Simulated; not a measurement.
# O2GaRb, r2SCAN: a self-consistent calculation at fixed positions

Program: an electronic-structure code (development build), plane waves with its own PAW datasets. The cell is a known structure type with other elements put in, at an estimated volume, with no exact symmetry. It was generated, and needn't be a real material.

## Input

Lengths are in Å, energies in eV and positions fractional. Keys for the starting density, mixing and convergence are left out.

```yaml
crystal:
  lattice:
    - [3.42057012, -0.02360706, 0.02185198]
    - [-1.73072903, 3.01973564, 0.01401956]
    - [-1.67614091, 1.06843958, 6.37115804]
  atoms:
    - { symbol: O, position: [0.192364, 0.760942, 0.668319] }
    - { symbol: O, position: [0.824897, 0.276553, 0.336965] }
    - { symbol: Ga, position: [0.505178, 0.48, 0.509067] }
    - { symbol: Rb, position: [0.045726, 0.016647, 0.998556] }
kpoints:
  mp_grid: { grid: [6, 6, 3], shift: [0.5, 0.0, 0.5] }
magnetization:
  spin_polarized: false
scf:
  occupations: { method: fermi_dirac }
  lower_state_search: "off"
hamiltonian:
  pseudopotentials: { kind: paw }
  xc: r2scan
basis:
  ecutwfc: 500
```

## Result

- Free energy: -8206.1871 eV per cell, -2051.5468 eV per atom (its zero depends on the PAW datasets)
- Energy extrapolated to zero smearing: -8206.1871 eV per cell
- Valence electrons: 34
- k-points at the start of the run: 54
- Spin: not polarised

Electrons near each atom are the smooth valence density's integral over a sphere (radii in Å: O 0.95, Ga 1.40, Rb 1.40). The spheres may overlap, only waves up to 11 Å⁻¹ are summed, and the values aren't ionic charges.

| Atom | Electrons |
|---|---|
| O 1 | 5.57 |
| O 2 | 5.56 |
| Ga 3 | 11.67 |
| Rb 4 | 7.51 |

Long-wave Fourier components of the smooth valence density, as the integral over the cell of the density times exp(-iG·r), in electrons:

| h k l | d, Å | Re | Im |
|---|---|---|---|
| 0 0 1 | 6.373 | -10.2 | 0.80 |
| 0 0 2 | 3.186 | 8.93 | -0.80 |
| 0 1 0 | 2.963 | -5.16 | -1.48 |
| 1 -1 -1 | 2.954 | -3.34 | 0.23 |
| 1 0 0 | 2.929 | -1.29 | -1.06 |
| 0 1 1 | 2.883 | 5.33 | 1.22 |
| 1 -1 0 | 2.857 | 4.25 | -2.61 |
| 1 0 -1 | 2.808 | 3.66 | -0.58 |
| 1 0 1 | 2.536 | 15.9 | -1.95 |
| 1 -1 -2 | 2.532 | 17.4 | -0.41 |
| 0 1 -1 | 2.526 | 18.2 | 0.40 |
| 0 1 2 | 2.384 | 1.51 | -1.35 |
| 1 -1 1 | 2.359 | 0.81 | 1.47 |
| 1 0 -2 | 2.317 | -0.88 | -1.53 |

This state isn't known to be the ground state.
